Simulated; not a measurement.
# Ga7Gd3, PBE: a self-consistent calculation at fixed positions

Program: an electronic-structure code (development build), plane waves with its own PAW datasets. The cell is a known structure type with other elements put in, at an estimated volume. It was generated, and needn't be a real material.

## Input

Lengths are in Å, energies in eV and positions fractional. Keys for the starting density, mixing and convergence are left out.

```yaml
crystal:
  lattice:
    - [4.15296306, 0.0, 0.0]
    - [2.07648153, -12.34625729, 0.0]
    - [0.0, 0.0, -4.0808861]
  atoms:
    - { symbol: Ga, position: [0.205, 0.59, 0.5] }
    - { symbol: Ga, position: [0.795, 0.41, 0.5] }
    - { symbol: Ga, position: [0.095, 0.81, 0.0] }
    - { symbol: Ga, position: [0.905, 0.19, 0.0] }
    - { symbol: Gd, position: [0.0, 0.0, 0.5] }
    - { symbol: Ga, position: [0.403, 0.194, 0.5] }
    - { symbol: Ga, position: [0.597, 0.806, 0.5] }
    - { symbol: Ga, position: [0.5, 0.0, 0.0] }
    - { symbol: Gd, position: [0.317, 0.366, 0.0] }
    - { symbol: Gd, position: [0.683, 0.634, 0.0] }
kpoints:
  mp_grid: { grid: [5, 2, 5], shift: [0.0, 0.5, 0.0] }
magnetization:
  spin_polarized: true
scf:
  occupations: { method: gaussian, width: 0.0465 }
hamiltonian:
  pseudopotentials: { kind: paw }
  xc: pbe
basis:
  ecutwfc: 420
```

## Result

- Free energy: -54481.0604 eV per cell, -5448.1060 eV per atom (its zero depends on the PAW datasets)
- Energy extrapolated to zero smearing: -54481.0558 eV per cell
- Valence electrons: 145
- k-points at the start of the run: 15
- Spin: collinear
- Total spin moment of the cell: about 22.8 μB

Electrons near each atom are the smooth valence density's integral over a sphere (radii in Å: Ga 1.40, Gd 1.40). The spheres may overlap, only waves up to 11 Å⁻¹ are summed, and the values aren't ionic charges. The spin moments are the program's own, from other spheres that don't overlap.

| Atom | Electrons | Spin moment, μB |
|---|---|---|
| Ga 1 | 11.97 | 0.09 |
| Ga 2 | 11.97 | 0.09 |
| Ga 3 | 11.92 | 0.07 |
| Ga 4 | 11.92 | 0.07 |
| Gd 5 | 15.88 | 7.07 |
| Ga 6 | 11.95 | 0.04 |
| Ga 7 | 11.95 | 0.04 |
| Ga 8 | 12.07 | 0.00 |
| Gd 9 | 15.78 | 7.10 |
| Gd 10 | 15.78 | 7.10 |

Long-wave Fourier components of the smooth valence density, as its integral over the cell times exp(-iG·r), in electrons:

| h k l | d, Å | Re | Im |
|---|---|---|---|
| 0 1 0 | 12.346 | 3.59 | 0.00 |
| 0 2 0 | 6.173 | -1.35 | 0.00 |
| 0 3 0 | 4.115 | 10.4 | 0.00 |
| 1 0 0 | 4.095 | -2.11 | 0.00 |
| 1 1 0 | 4.095 | -2.11 | 0.00 |
| 0 0 1 | 4.081 | 2.46 | 0.00 |
| 0 1 1 | 3.875 | -1.16 | 0.00 |
| 0 1 -1 | 3.875 | -1.16 | 0.00 |
| 1 2 0 | 3.708 | 11.0 | 0.00 |
| 1 -1 0 | 3.708 | 11.0 | 0.00 |
| 0 2 1 | 3.404 | -12.0 | 0.00 |
| 0 2 -1 | 3.404 | -12.0 | 0.00 |
| 1 3 0 | 3.179 | 1.47 | 0.00 |
| 1 -2 0 | 3.179 | 1.48 | 0.00 |

This state isn't known to be the ground state.
